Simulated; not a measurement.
# Cr2O2Cl2, PBE +U: a self-consistent calculation at fixed positions

Program: an electronic-structure code (development build), plane waves with its own PAW datasets. The cell is a known structure type with other elements put in, then strained and with its atoms displaced. It was generated, and needn't be a real material.

## Input

Lengths are in Å, energies in eV and positions fractional. Keys for the starting density, mixing and convergence are left out.

```yaml
crystal:
  lattice:
    - [3.718216, -0.083212, 0.009489]
    - [-0.06962, 2.956593, 0.037232]
    - [0.020536, 0.096306, 7.905232]
  atoms:
    - { symbol: Cr, position: [0.283155, 0.271419, 0.103923] }
    - { symbol: Cr, position: [0.767452, 0.716964, 0.904825] }
    - { symbol: O, position: [0.22185, 0.822354, 0.981804] }
    - { symbol: O, position: [0.7367, 0.25409, 0.058734] }
    - { symbol: Cl, position: [0.256145, 0.755347, 0.337445] }
    - { symbol: Cl, position: [0.767766, 0.304939, 0.680901] }
kpoints:
  mp_grid: { grid: [5, 6, 3], shift: [0.5, 0.0, 0.5] }
magnetization:
  spin_polarized: true
scf:
  occupations: { method: gaussian, width: 0.0189 }
hamiltonian:
  pseudopotentials: { kind: paw }
  xc: pbe
  hubbard:
    projectors: all-electron-ortho-atomic
    sites:
      - { species: Cr, l: d, u_eff: 1.45 }
      - { species: O, l: p, u_eff: 3.29 }
basis:
  ecutwfc: 420
```

## Result

- Free energy: -10046.4689 eV per cell, -1674.4115 eV per atom (its zero depends on the PAW datasets)
- Energy extrapolated to zero smearing: -10046.4689 eV per cell
- Valence electrons: 54
- k-points at the start of the run: 46
- Spin: collinear
- Total spin moment of the cell: about 0.0 μB

Electrons near each atom are the smooth valence density's integral over a sphere (radii in Å: Cr 1.40, O 0.95, Cl 1.28). The spheres may overlap, only waves up to 11 Å⁻¹ are summed, and the values aren't ionic charges. The spin moments are the program's own, from other spheres that don't overlap.

| Atom | Electrons | Spin moment, μB |
|---|---|---|
| Cr 1 | 15.32 | -1.97 |
| Cr 2 | 14.49 | 2.12 |
| O 3 | 6.05 | -0.02 |
| O 4 | 5.99 | -0.01 |
| Cl 5 | 6.28 | -0.01 |
| Cl 6 | 6.32 | 0.02 |

Long-wave Fourier components of the smooth valence density, as its integral over the cell times exp(-iG·r), in electrons:

| h k l | d, Å | Re | Im |
|---|---|---|---|
| 0 0 1 | 7.903 | 26.1 | -1.71 |
| 0 0 2 | 3.952 | 10.2 | -2.00 |
| 1 0 0 | 3.715 | -0.23 | 0.20 |
| 1 0 1 | 3.370 | -16.7 | 3.31 |
| 1 0 -1 | 3.354 | 15.9 | -2.00 |
| 0 1 0 | 2.954 | -2.35 | -0.39 |
| 0 1 1 | 2.790 | -7.09 | -1.53 |
| 0 1 -1 | 2.744 | 6.49 | 0.68 |
| 1 0 2 | 2.715 | -7.52 | 2.12 |
| 1 0 -2 | 2.699 | 7.82 | -3.25 |
| 0 0 3 | 2.634 | 6.29 | -2.87 |
| 0 1 2 | 2.395 | -20.6 | 2.30 |
| 1 -1 0 | 2.366 | 3.98 | -6.25 |
| 0 1 -2 | 2.338 | 22.3 | 0.99 |

This state isn't known to be the ground state.
